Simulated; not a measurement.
# Mo2Cl9, r2SCAN: a self-consistent calculation at fixed positions

Program: an electronic-structure code (development build), plane waves with its own PAW datasets. The cell is a crystal's, with a point defect. It was generated, and needn't be a real material.

## Input

Lengths are in Å, energies in eV and positions fractional. Keys for the starting density, mixing and convergence are left out.

```yaml
crystal:
  lattice:
    - [3.958878, -0.892994, 5.486359]
    - [-3.00187, 8.902973, 0.045659]
    - [-2.929089, -0.890103, 5.471831]
  atoms:
    - { symbol: Mo, position: [0.705792, 0.707659, 0.899515] }
    - { symbol: Mo, position: [0.308187, 0.284106, 0.07508] }
    - { symbol: Cl, position: [0.31081, 0.562585, 0.244734] }
    - { symbol: Cl, position: [0.7103, 0.456286, 0.728274] }
    - { symbol: Cl, position: [0.859341, 0.627709, 0.140487] }
    - { symbol: Cl, position: [0.120967, 0.368781, 0.880479] }
    - { symbol: Cl, position: [0.505874, 0.744292, 0.694282] }
    - { symbol: Cl, position: [0.475226, 0.253504, 0.328328] }
    - { symbol: Cl, position: [0.06935, 0.844886, 0.56463] }
    - { symbol: Cl, position: [0.897222, 0.155054, 0.428233] }
    - { symbol: Cl, position: [0.673156, 0.927832, 0.080469] }
kpoints:
  mp_grid: { grid: [3, 2, 3], shift: [0.0, 0.5, 0.0] }
magnetization:
  spin_polarized: false
scf:
  occupations: { method: fermi_dirac, width: 0.0558 }
  lower_state_search: "off"
hamiltonian:
  pseudopotentials: { kind: paw }
  xc: r2scan
basis:
  ecutwfc: 500
```

## Result

- Free energy: -19694.3809 eV per cell, -1790.3983 eV per atom (its zero depends on the PAW datasets)
- Energy extrapolated to zero smearing: -19694.2970 eV per cell
- Valence electrons: 91
- k-points at the start of the run: 9
- Spin: not polarised

Electrons near each atom are the smooth valence density's integral over a sphere (radii in Å: Mo 1.40, Cl 1.28). The spheres may overlap, only waves up to 11 Å⁻¹ are summed, and the values aren't ionic charges.

| Atom | Electrons |
|---|---|
| Mo 1 | 12.31 |
| Mo 2 | 12.09 |
| Cl 3 | 6.14 |
| Cl 4 | 6.17 |
| Cl 5 | 6.14 |
| Cl 6 | 6.13 |
| Cl 7 | 6.16 |
| Cl 8 | 6.13 |
| Cl 9 | 6.16 |
| Cl 10 | 6.11 |
| Cl 11 | 6.14 |

Long-wave Fourier components of the smooth valence density, as its integral over the cell times exp(-iG·r), in electrons:

| h k l | d, Å | Re | Im |
|---|---|---|---|
| 0 1 0 | 8.794 | -14.4 | 3.31 |
| 1 -1 0 | 5.811 | 25.2 | 4.66 |
| 1 0 0 | 5.708 | -7.03 | 6.69 |
| 0 0 1 | 5.507 | 16.0 | -1.78 |
| 1 0 1 | 5.483 | -18.9 | 4.01 |
| 0 1 1 | 5.108 | -24.5 | -1.28 |
| 1 -1 1 | 5.014 | 16.6 | 6.68 |
| 0 2 0 | 4.397 | -21.2 | 2.15 |
| 1 1 1 | 4.360 | -10.7 | 2.51 |
| 0 1 -1 | 4.324 | 3.70 | 4.30 |
| 1 -2 0 | 4.287 | -3.54 | 4.48 |
| 1 1 0 | 4.166 | -15.8 | 2.67 |
| 0 2 1 | 3.792 | -14.3 | 1.10 |
| 1 -2 1 | 3.723 | 7.72 | 2.64 |

This state isn't known to be the ground state.
